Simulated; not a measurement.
# Ru8Au4, LDA: a self-consistent calculation at fixed positions

Program: an electronic-structure code (development build), plane waves with its own PAW datasets. The cell is a known structure type with other elements put in, at an estimated volume. It was generated, and needn't be a real material.

## Input

Lengths are in Å, energies in eV and positions fractional. Keys for the starting density, mixing and convergence are left out.

```yaml
crystal:
  lattice:
    - [5.157741, 0.0, 0.0]
    - [-2.57887, 4.466739, 0.0]
    - [0.0, 0.0, 8.366735]
  atoms:
    - { symbol: Ru, position: [0.0, 0.0, 0.0] }
    - { symbol: Ru, position: [0.0, 0.0, 0.5] }
    - { symbol: Ru, position: [0.82807, 0.65614, 0.25] }
    - { symbol: Ru, position: [0.17193, 0.82807, 0.75] }
    - { symbol: Ru, position: [0.34386, 0.17193, 0.25] }
    - { symbol: Ru, position: [0.17193, 0.34386, 0.75] }
    - { symbol: Ru, position: [0.82807, 0.17193, 0.25] }
    - { symbol: Ru, position: [0.65614, 0.82807, 0.75] }
    - { symbol: Au, position: [0.3333, 0.6667, 0.0677] }
    - { symbol: Au, position: [0.6666, 0.3333, 0.5677] }
    - { symbol: Au, position: [0.3333, 0.6667, 0.4323] }
    - { symbol: Au, position: [0.6667, 0.3334, 0.9323] }
kpoints:
  mp_grid: { grid: [4, 4, 2], shift: [0.0, 0.0, 0.0] }
magnetization:
  spin_polarized: false
scf:
  occupations: { method: fermi_dirac }
  lower_state_search: "off"
hamiltonian:
  pseudopotentials: { kind: paw }
  xc: lda
basis:
  ecutwfc: 420
```

## Result

- Free energy: -97518.4752 eV per cell, -8126.5396 eV per atom (its zero depends on the PAW datasets)
- Energy extrapolated to zero smearing: -97518.1458 eV per cell
- Valence electrons: 204
- k-points at the start of the run: 14
- Spin: not polarised

Electrons near each atom are the smooth valence density's integral over a sphere (radii in Å: Ru 1.40, Au 1.40). The spheres may overlap, only waves up to 11 Å⁻¹ are summed, and the values aren't ionic charges.

| Atom | Electrons |
|---|---|
| Ru 1 | 15.21 |
| Ru 2 | 15.21 |
| Ru 3 | 15.28 |
| Ru 4 | 15.28 |
| Ru 5 | 15.28 |
| Ru 6 | 15.28 |
| Ru 7 | 15.28 |
| Ru 8 | 15.28 |
| Au 9 | 17.77 |
| Au 10 | 17.77 |
| Au 11 | 17.77 |
| Au 12 | 17.77 |

Long-wave Fourier components of the smooth valence density, as its integral over the cell times exp(-iG·r), in electrons:

| h k l | d, Å | Re | Im |
|---|---|---|---|
| 0 1 0 | 4.467 | 4.57 | 0.00 |
| 1 0 0 | 4.467 | 4.57 | 0.00 |
| 1 -1 0 | 4.467 | 4.56 | -0.01 |
| 0 0 2 | 4.183 | -9.86 | 0.00 |
| 0 1 1 | 3.940 | -1.63 | 0.00 |
| 0 1 -1 | 3.940 | 1.62 | 0.01 |
| 1 0 1 | 3.940 | 1.63 | 0.00 |
| 1 0 -1 | 3.940 | -1.62 | 0.01 |
| 1 -1 1 | 3.940 | -1.63 | 0.01 |
| 1 -1 -1 | 3.940 | 1.63 | -0.01 |
| 0 1 2 | 3.053 | -3.67 | 0.00 |
| 0 1 -2 | 3.053 | -3.67 | 0.01 |
| 1 0 2 | 3.053 | -3.67 | 0.00 |
| 1 0 -2 | 3.053 | -3.67 | -0.01 |

This state isn't known to be the ground state.
